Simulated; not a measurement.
# Rh3Si4, a composed functional: a self-consistent calculation at fixed positions

Program: an electronic-structure code (development build), plane waves with its own PAW datasets. The cell is a crystal's, with a point defect. It was generated, and needn't be a real material.

## Input

Lengths are in Å, energies in eV and positions fractional. Keys for the starting density, mixing and convergence are left out.

```yaml
crystal:
  lattice:
    - [4.623888, -0.052967, -0.000188]
    - [-0.052736, 4.472285, -0.021314]
    - [2.185319, -0.048264, 5.122278]
  atoms:
    - { symbol: Rh, position: [0.191252, 0.840361, 0.100081] }
    - { symbol: Rh, position: [0.776793, 0.14438, 0.902902] }
    - { symbol: Rh, position: [0.731209, 0.654327, 0.597763] }
    - { symbol: Si, position: [0.192998, 0.869347, 0.619611] }
    - { symbol: Si, position: [0.292905, 0.365859, 0.897161] }
    - { symbol: Si, position: [0.804007, 0.1426, 0.393472] }
    - { symbol: Si, position: [0.693894, 0.637489, 0.099516] }
kpoints:
  mp_grid: { grid: [4, 4, 4], shift: [0.5, 0.0, 0.5] }
magnetization:
  spin_polarized: false
scf:
  occupations: { method: fermi_dirac, width: 0.0105 }
  lower_state_search: "off"
hamiltonian:
  pseudopotentials: { kind: paw }
  xc:
    exchange: { pbe: { weight: 1.0, kappa: 1.233, mu: 0.1443 } }
    correlation: pbe
basis:
  ecutwfc: 420
```

## Result

- Free energy: -21546.3767 eV per cell, -3078.0538 eV per atom (its zero depends on the PAW datasets)
- Energy extrapolated to zero smearing: -21546.3762 eV per cell
- Valence electrons: 67
- k-points at the start of the run: 32
- Spin: not polarised

Electrons near each atom are the smooth valence density's integral over a sphere (radii in Å: Rh 1.40, Si 1.40). The spheres may overlap, only waves up to 11 Å⁻¹ are summed, and the values aren't ionic charges.

| Atom | Electrons |
|---|---|
| Rh 1 | 16.62 |
| Rh 2 | 16.63 |
| Rh 3 | 16.55 |
| Si 4 | 3.49 |
| Si 5 | 3.64 |
| Si 6 | 3.46 |
| Si 7 | 3.56 |

Long-wave Fourier components of the smooth valence density, as its integral over the cell times exp(-iG·r), in electrons:

| h k l | d, Å | Re | Im |
|---|---|---|---|
| 0 0 1 | 5.122 | 11.9 | 8.23 |
| 0 1 0 | 4.471 | 7.96 | 11.9 |
| 1 0 0 | 4.253 | 5.65 | 13.9 |
| 1 0 1 | 4.174 | -12.7 | -12.4 |
| 0 1 -1 | 3.384 | 8.21 | -4.01 |
| 0 1 1 | 3.353 | 19.0 | -10.6 |
| 1 -1 0 | 3.109 | -3.19 | -5.79 |
| 1 -1 1 | 3.090 | -23.0 | 8.91 |
| 1 1 0 | 3.054 | 12.8 | -4.14 |
| 1 1 1 | 3.014 | 20.0 | 2.83 |
| 1 0 -1 | 2.780 | 19.5 | -5.85 |
| 1 0 2 | 2.714 | -7.36 | 3.21 |
| 0 0 2 | 2.561 | 9.63 | -8.80 |
| 1 -1 -1 | 2.368 | -8.94 | -1.22 |

This state isn't known to be the ground state.
